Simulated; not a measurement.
# O8V2Sb2, a composed functional: a self-consistent calculation at fixed positions

Program: an electronic-structure code (development build), plane waves with its own PAW datasets. The cell is a known structure type with other elements put in, at an estimated volume. It was generated, and needn't be a real material.

## Input

Lengths are in Å, energies in eV and positions fractional. Keys for the starting density, mixing and convergence are left out.

```yaml
crystal:
  lattice:
    - [5.02184592, 3.06044499, 0.0]
    - [5.02184592, -3.06044499, 0.0]
    - [0.17207432, 0.0, -4.95219357]
  atoms:
    - { symbol: O, position: [0.1249, 0.1249, 0.218] }
    - { symbol: O, position: [0.8751, 0.8751, 0.782] }
    - { symbol: V, position: [0.253, 0.253, 0.495] }
    - { symbol: V, position: [0.747, 0.747, 0.505] }
    - { symbol: O, position: [0.3786, 0.918, 0.7067] }
    - { symbol: O, position: [0.082, 0.6214, 0.2933] }
    - { symbol: O, position: [0.6214, 0.082, 0.2933] }
    - { symbol: O, position: [0.918, 0.3786, 0.7067] }
    - { symbol: O, position: [0.4104, 0.4104, 0.755] }
    - { symbol: O, position: [0.5896, 0.5896, 0.245] }
    - { symbol: Sb, position: [0.7737, 0.2263, 0.0] }
    - { symbol: Sb, position: [0.2263, 0.7737, 0.0] }
kpoints:
  mp_grid: { grid: [4, 4, 4], shift: [0.5, 0.5, 0.0] }
magnetization:
  spin_polarized: false
scf:
  occupations: { method: fermi_dirac }
  lower_state_search: "off"
hamiltonian:
  pseudopotentials: { kind: paw }
  xc: { exchange: { rpw86: 0.26, slater: 0.74 }, correlation: lyp }
basis:
  ecutwfc: 420
```

## Result

- Free energy: -22843.6863 eV per cell, -1903.6405 eV per atom (its zero depends on the PAW datasets)
- Energy extrapolated to zero smearing: -22843.5828 eV per cell
- Valence electrons: 104
- k-points at the start of the run: 22
- Spin: not polarised

Electrons near each atom are the smooth valence density's integral over a sphere (radii in Å: O 0.95, V 1.40, Sb 1.40). The spheres may overlap, only waves up to 11 Å⁻¹ are summed, and the values aren't ionic charges.

| Atom | Electrons |
|---|---|
| O 1 | 5.63 |
| O 2 | 5.63 |
| V 3 | 12.44 |
| V 4 | 12.44 |
| O 5 | 5.61 |
| O 6 | 5.61 |
| O 7 | 5.61 |
| O 8 | 5.61 |
| O 9 | 5.52 |
| O 10 | 5.52 |
| Sb 11 | 13.26 |
| Sb 12 | 13.26 |

Long-wave Fourier components of the smooth valence density, as its integral over the cell times exp(-iG·r), in electrons:

| h k l | d, Å | Re | Im |
|---|---|---|---|
| 0 1 0 | 5.226 | 3.24 | 0.00 |
| 1 0 0 | 5.226 | 3.24 | 0.00 |
| 1 1 0 | 5.019 | 0.80 | 0.00 |
| 0 0 1 | 4.952 | -0.99 | 0.00 |
| 0 1 1 | 3.627 | 3.84 | 0.00 |
| 1 0 1 | 3.627 | 3.84 | 0.00 |
| 1 1 1 | 3.588 | 39.0 | 0.00 |
| 0 1 -1 | 3.563 | 4.24 | 0.00 |
| 1 0 -1 | 3.563 | 4.24 | 0.00 |
| 1 1 -1 | 3.465 | 38.8 | 0.00 |
| 1 -1 0 | 3.060 | 0.12 | 0.00 |
| 1 2 0 | 2.936 | -3.75 | 0.00 |
| 2 1 0 | 2.936 | -3.75 | 0.00 |
| 0 2 0 | 2.613 | -21.5 | 0.00 |

This state isn't known to be the ground state.
